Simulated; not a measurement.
# F6GeNb, revPBE: a self-consistent calculation at fixed positions

Program: an electronic-structure code (development build), plane waves with its own PAW datasets. The cell is a known structure type with other elements put in, at an estimated volume. It was generated, and needn't be a real material.

## Input

Lengths are in Å, energies in eV and positions fractional. Keys for the starting density, mixing and convergence are left out.

```yaml
crystal:
  lattice:
    - [3.366876, 1.943867, 2.208867]
    - [-3.366876, 1.943867, 2.208867]
    - [0.0, -3.887734, 2.208867]
  atoms:
    - { symbol: F, position: [0.269, 0.269, 0.918] }
    - { symbol: F, position: [0.918, 0.269, 0.269] }
    - { symbol: F, position: [0.269, 0.918, 0.269] }
    - { symbol: F, position: [0.731, 0.731, 0.082] }
    - { symbol: F, position: [0.082, 0.731, 0.731] }
    - { symbol: F, position: [0.731, 0.082, 0.731] }
    - { symbol: Ge, position: [0.0, 0.0, 0.0] }
    - { symbol: Nb, position: [0.5, 0.5, 0.5] }
kpoints:
  mp_grid: { grid: [4, 4, 4], shift: [0.0, 0.0, 0.0] }
magnetization:
  spin_polarized: false
scf:
  occupations: { method: fermi_dirac, width: 0.0925 }
  lower_state_search: "off"
hamiltonian:
  pseudopotentials: { kind: paw }
  xc: revpbe
basis:
  ecutwfc: 420
```

## Result

- Free energy: -13711.0857 eV per cell, -1713.8857 eV per atom (its zero depends on the PAW datasets)
- Energy extrapolated to zero smearing: -13710.9414 eV per cell
- Valence electrons: 69
- k-points at the start of the run: 13
- Spin: not polarised

Electrons near each atom are the smooth valence density's integral over a sphere (radii in Å: F 0.96, Ge 1.40, Nb 1.40). The spheres may overlap, only waves up to 11 Å⁻¹ are summed, and the values aren't ionic charges.

| Atom | Electrons |
|---|---|
| F 1 | 6.85 |
| F 2 | 6.85 |
| F 3 | 6.85 |
| F 4 | 6.85 |
| F 5 | 6.85 |
| F 6 | 6.85 |
| Ge 7 | 17.55 |
| Nb 8 | 10.86 |

Long-wave Fourier components of the smooth valence density, as its integral over the cell times exp(-iG·r), in electrons:

| h k l | d, Å | Re | Im |
|---|---|---|---|
| 0 0 1 | 4.378 | 9.93 | 0.00 |
| 0 1 0 | 4.378 | 9.93 | 0.00 |
| 1 0 0 | 4.378 | 9.93 | 0.00 |
| 0 1 -1 | 3.367 | 15.5 | 0.00 |
| 1 0 -1 | 3.367 | 15.5 | 0.00 |
| 1 -1 0 | 3.367 | 15.5 | 0.00 |
| 0 1 1 | 2.881 | 13.5 | 0.00 |
| 1 0 1 | 2.881 | 13.5 | 0.00 |
| 1 1 0 | 2.881 | 13.5 | 0.00 |
| 1 1 -1 | 2.669 | 13.1 | 0.00 |
| 1 -1 1 | 2.669 | 13.1 | 0.00 |
| 1 -1 -1 | 2.669 | 13.1 | 0.00 |
| 1 1 1 | 2.209 | -22.0 | 0.00 |
| 0 0 2 | 2.189 | -0.17 | 0.00 |

This state isn't known to be the ground state.
